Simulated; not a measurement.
# BrNC7H4, a composed functional: a self-consistent calculation at fixed positions

Program: an electronic-structure code (development build), plane waves with its own PAW datasets. The cell is strained, with displaced atoms. It was generated, and needn't be a real material.

## Input

Lengths are in Å, energies in eV and positions fractional. Keys for the starting density, mixing and convergence are left out.

```yaml
crystal:
  lattice:
    - [4.832285, 4.345195, 0.004305]
    - [4.854049, -4.369429, -0.082307]
    - [0.055479, -0.041898, -4.200939]
  atoms:
    - { symbol: Br, position: [0.106155, 0.103435, 0.007759] }
    - { symbol: "N", position: [0.76982, 0.770638, 0.815493] }
    - { symbol: C, position: [0.278859, 0.27989, 0.208016] }
    - { symbol: C, position: [0.482153, 0.197888, 0.292031] }
    - { symbol: C, position: [0.200704, 0.48349, 0.291262] }
    - { symbol: H, position: [0.543206, 0.04268, 0.231175] }
    - { symbol: H, position: [0.042353, 0.54199, 0.225164] }
    - { symbol: C, position: [0.611764, 0.330711, 0.448075] }
    - { symbol: C, position: [0.324417, 0.6118, 0.457979] }
    - { symbol: H, position: [0.762488, 0.268431, 0.511674] }
    - { symbol: H, position: [0.265916, 0.768354, 0.514842] }
    - { symbol: C, position: [0.530422, 0.528922, 0.529436] }
    - { symbol: C, position: [0.670168, 0.660654, 0.702691] }
kpoints:
  mp_grid: { grid: [3, 3, 4], shift: [0.5, 0.0, 0.0] }
magnetization:
  spin_polarized: false
scf:
  occupations: { method: fermi_dirac }
  lower_state_search: "off"
hamiltonian:
  pseudopotentials: { kind: paw }
  xc: { exchange: rpw86, correlation: lyp }
basis:
  ecutwfc: 420
```

## Result

- Free energy: -5052.8239 eV per cell, -388.6788 eV per atom (its zero depends on the PAW datasets)
- Energy extrapolated to zero smearing: -5052.8239 eV per cell
- Valence electrons: 44
- k-points at the start of the run: 19
- Spin: not polarised

Electrons near each atom are the smooth valence density's integral over a sphere (radii in Å: Br 1.40, N 1.02, C 1.06, H 0.66). The spheres may overlap, only waves up to 11 Å⁻¹ are summed, and the values aren't ionic charges.

| Atom | Electrons |
|---|---|
| Br 1 | 6.16 |
| N 2 | 5.32 |
| C 3 | 4.44 |
| C 4 | 4.57 |
| C 5 | 4.58 |
| H 6 | 0.87 |
| H 7 | 0.87 |
| C 8 | 4.63 |
| C 9 | 4.59 |
| H 10 | 0.92 |
| H 11 | 0.87 |
| C 12 | 4.64 |
| C 13 | 4.92 |

Long-wave Fourier components of the smooth valence density, as its integral over the cell times exp(-iG·r), in electrons:

| h k l | d, Å | Re | Im |
|---|---|---|---|
| 0 1 0 | 6.492 | -7.54 | -3.27 |
| 1 0 0 | 6.463 | -7.35 | -3.30 |
| 1 1 0 | 4.842 | -0.96 | 2.44 |
| 1 -1 0 | 4.357 | 12.0 | -0.30 |
| 0 0 1 | 4.200 | -5.53 | -4.90 |
| 0 1 1 | 3.574 | -1.64 | 0.55 |
| 1 0 -1 | 3.522 | 20.5 | -2.95 |
| 1 0 1 | 3.521 | -1.63 | 0.71 |
| 0 1 -1 | 3.481 | 20.5 | -2.76 |
| 0 2 0 | 3.246 | -4.27 | -6.05 |
| 2 0 0 | 3.231 | -4.87 | -6.08 |
| 1 1 1 | 3.207 | -0.77 | -3.50 |
| 1 1 -1 | 3.140 | -15.7 | -3.50 |
| 1 -1 -1 | 3.054 | 4.22 | -5.73 |

This state isn't known to be the ground state.
